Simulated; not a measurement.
# Ga4H4Eu2, PBE +U: a self-consistent calculation at fixed positions

Program: an electronic-structure code (development build), plane waves with its own PAW datasets. The cell is a known structure type with other elements put in, at an estimated volume. It was generated, and needn't be a real material.

## Input

Lengths are in Å, energies in eV and positions fractional. Keys for the starting density, mixing and convergence are left out.

```yaml
crystal:
  lattice:
    - [4.38451911, 7.59420494, 0.0]
    - [-2.19225955, 3.79710247, 0.0]
    - [0.0, 0.0, 4.68971573]
  atoms:
    - { symbol: Ga, position: [0.16665, 0.3334, 0.4656] }
    - { symbol: Ga, position: [0.66665, 0.3334, 0.4656] }
    - { symbol: Ga, position: [0.33335, 0.6666, 0.5344] }
    - { symbol: Ga, position: [0.83335, 0.6666, 0.5344] }
    - { symbol: H, position: [0.16665, 0.3334, 0.1067] }
    - { symbol: H, position: [0.66665, 0.3334, 0.1067] }
    - { symbol: H, position: [0.33335, 0.6666, 0.8933] }
    - { symbol: H, position: [0.83335, 0.6666, 0.8933] }
    - { symbol: Eu, position: [0.0, 0.0, 0.0] }
    - { symbol: Eu, position: [0.5, 0.0, 0.0] }
kpoints:
  mp_grid: { grid: [3, 5, 4], shift: [0.5, 0.5, 0.0] }
magnetization:
  spin_polarized: true
scf:
  occupations: { method: fermi_dirac }
hamiltonian:
  pseudopotentials: { kind: paw }
  xc: pbe
  hubbard:
    projectors: all-electron-ortho-atomic
    sites: [{ species: Eu, l: f, u_eff: 3.19 }]
basis:
  ecutwfc: 420
```

## Result

- Free energy: -32732.4275 eV per cell, -3273.2427 eV per atom (its zero depends on the PAW datasets)
- Energy extrapolated to zero smearing: -32732.4165 eV per cell
- Valence electrons: 90
- k-points at the start of the run: 31
- Spin: collinear
- Total spin moment of the cell: about 14.0 μB

Electrons near each atom are the smooth valence density's integral over a sphere (radii in Å: Ga 1.40, H 0.66, Eu 1.40). The spheres may overlap, only waves up to 11 Å⁻¹ are summed, and the values aren't ionic charges. The spin moments are the program's own, from other spheres that don't overlap.

| Atom | Electrons | Spin moment, μB |
|---|---|---|
| Ga 1 | 12.23 | 0.00 |
| Ga 2 | 12.23 | 0.00 |
| Ga 3 | 12.23 | 0.00 |
| Ga 4 | 12.23 | 0.00 |
| H 5 | 0.66 | -0.01 |
| H 6 | 0.66 | -0.01 |
| H 7 | 0.66 | -0.01 |
| H 8 | 0.66 | -0.01 |
| Eu 9 | 14.82 | 6.75 |
| Eu 10 | 14.82 | 6.75 |

Long-wave Fourier components of the smooth valence density, as its integral over the cell times exp(-iG·r), in electrons:

| h k l | d, Å | Re | Im |
|---|---|---|---|
| 0 0 1 | 4.690 | -14.3 | 0.00 |
| 2 0 0 | 3.797 | 1.23 | 0.00 |
| 0 1 0 | 3.797 | 1.20 | 0.00 |
| 2 1 0 | 3.797 | 1.24 | 0.00 |
| 2 0 1 | 2.951 | 27.6 | 0.00 |
| 2 0 -1 | 2.951 | 43.9 | 0.00 |
| 0 1 1 | 2.951 | 27.6 | 0.00 |
| 0 1 -1 | 2.951 | 43.9 | 0.00 |
| 2 1 1 | 2.951 | 43.9 | 0.00 |
| 2 1 -1 | 2.951 | 27.6 | 0.00 |
| 0 0 2 | 2.345 | 44.2 | 0.00 |
| 2 -1 0 | 2.192 | 45.5 | 0.00 |
| 4 1 0 | 2.192 | 45.5 | 0.00 |
| 2 2 0 | 2.192 | 45.5 | 0.00 |

This state isn't known to be the ground state.
